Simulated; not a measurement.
# O6La2Co2, r2SCAN +U: a self-consistent calculation at fixed positions

Program: an electronic-structure code (development build), plane waves with its own PAW datasets. The cell is strained, with displaced atoms. It was generated, and needn't be a real material.

## Input

Lengths are in Å, energies in eV and positions fractional. Keys for the starting density, mixing and convergence are left out.

```yaml
crystal:
  lattice:
    - [2.576899, 2.670064, 3.736864]
    - [2.552837, -2.65832, 3.744966]
    - [5.276111, 0.023749, -0.005582]
  atoms:
    - { symbol: O, position: [0.707351, 0.263465, 0.254953], spin: 0.0 }
    - { symbol: O, position: [0.316393, 0.663225, 0.769374], spin: 0.0 }
    - { symbol: La, position: [0.239018, 0.759758, 0.242727], spin: 0.0 }
    - { symbol: La, position: [0.756532, 0.260231, 0.743438], spin: 0.0 }
    - { symbol: O, position: [0.262471, 0.179594, 0.805952], spin: 0.0 }
    - { symbol: O, position: [0.843388, 0.708724, 0.695214], spin: 0.0 }
    - { symbol: O, position: [0.750085, 0.796407, 0.205479], spin: 0.0 }
    - { symbol: O, position: [0.151825, 0.275801, 0.299771], spin: 0.0 }
    - { symbol: Co, position: [0.515249, 0.949777, 0.500542], spin: 3.0 }
    - { symbol: Co, position: [0.030437, 0.474236, 0.018227], spin: -3.0 }
kpoints:
  mp_grid: { grid: [4, 4, 4], shift: [0.0, 0.0, 0.5] }
magnetization:
  spin_polarized: true
scf:
  occupations: { method: fermi_dirac }
hamiltonian:
  pseudopotentials: { kind: paw }
  xc: r2scan
  hubbard:
    projectors: all-electron-ortho-atomic
    sites: [{ species: Co, l: d, u_eff: 1.82 }]
basis:
  ecutwfc: 500
```

## Result

- Free energy: -26209.4879 eV per cell, -2620.9488 eV per atom (its zero depends on the PAW datasets)
- Energy extrapolated to zero smearing: -26209.4876 eV per cell
- Valence electrons: 92
- k-points at the start of the run: 32
- Spin: collinear
- Total spin moment of the cell: about 0.0 μB

Electrons near each atom are the smooth valence density's integral over a sphere (radii in Å: O 0.95, La 1.40, Co 1.39). The spheres may overlap, only waves up to 11 Å⁻¹ are summed, and the values aren't ionic charges. The spin moments are the program's own, from other spheres that don't overlap.

| Atom | Electrons | Spin moment, μB |
|---|---|---|
| O 1 | 5.75 | -0.01 |
| O 2 | 5.89 | -0.01 |
| La 3 | 8.34 | 0.00 |
| La 4 | 8.39 | 0.00 |
| O 5 | 5.79 | 0.00 |
| O 6 | 5.79 | -0.02 |
| O 7 | 5.87 | -0.01 |
| O 8 | 6.00 | -0.02 |
| Co 9 | 17.93 | 0.06 |
| Co 10 | 18.87 | 0.00 |

Long-wave Fourier components of the smooth valence density, as the integral over the cell of the density times exp(-iG·r), in electrons:

| h k l | d, Å | Re | Im |
|---|---|---|---|
| 0 0 1 | 4.355 | 0.29 | -1.76 |
| 0 1 0 | 4.347 | -2.18 | 1.51 |
| 1 0 0 | 4.335 | 2.55 | -0.91 |
| 1 1 1 | 4.271 | 0.82 | 5.01 |
| 1 0 1 | 3.765 | 24.5 | -8.54 |
| 1 1 0 | 3.744 | -24.8 | -2.47 |
| 0 1 1 | 3.732 | -23.7 | -6.69 |
| 0 1 -1 | 2.678 | -19.5 | -4.25 |
| 1 -1 0 | 2.664 | -21.0 | 9.16 |
| 1 0 -1 | 2.660 | 18.6 | -2.15 |
| 1 1 2 | 2.637 | -21.2 | 0.73 |
| 2 1 1 | 2.633 | -22.9 | 3.34 |
| 1 2 1 | 2.627 | 20.5 | 3.65 |
| 1 -1 1 | 2.282 | 3.77 | 1.37 |

This state isn't known to be the ground state.
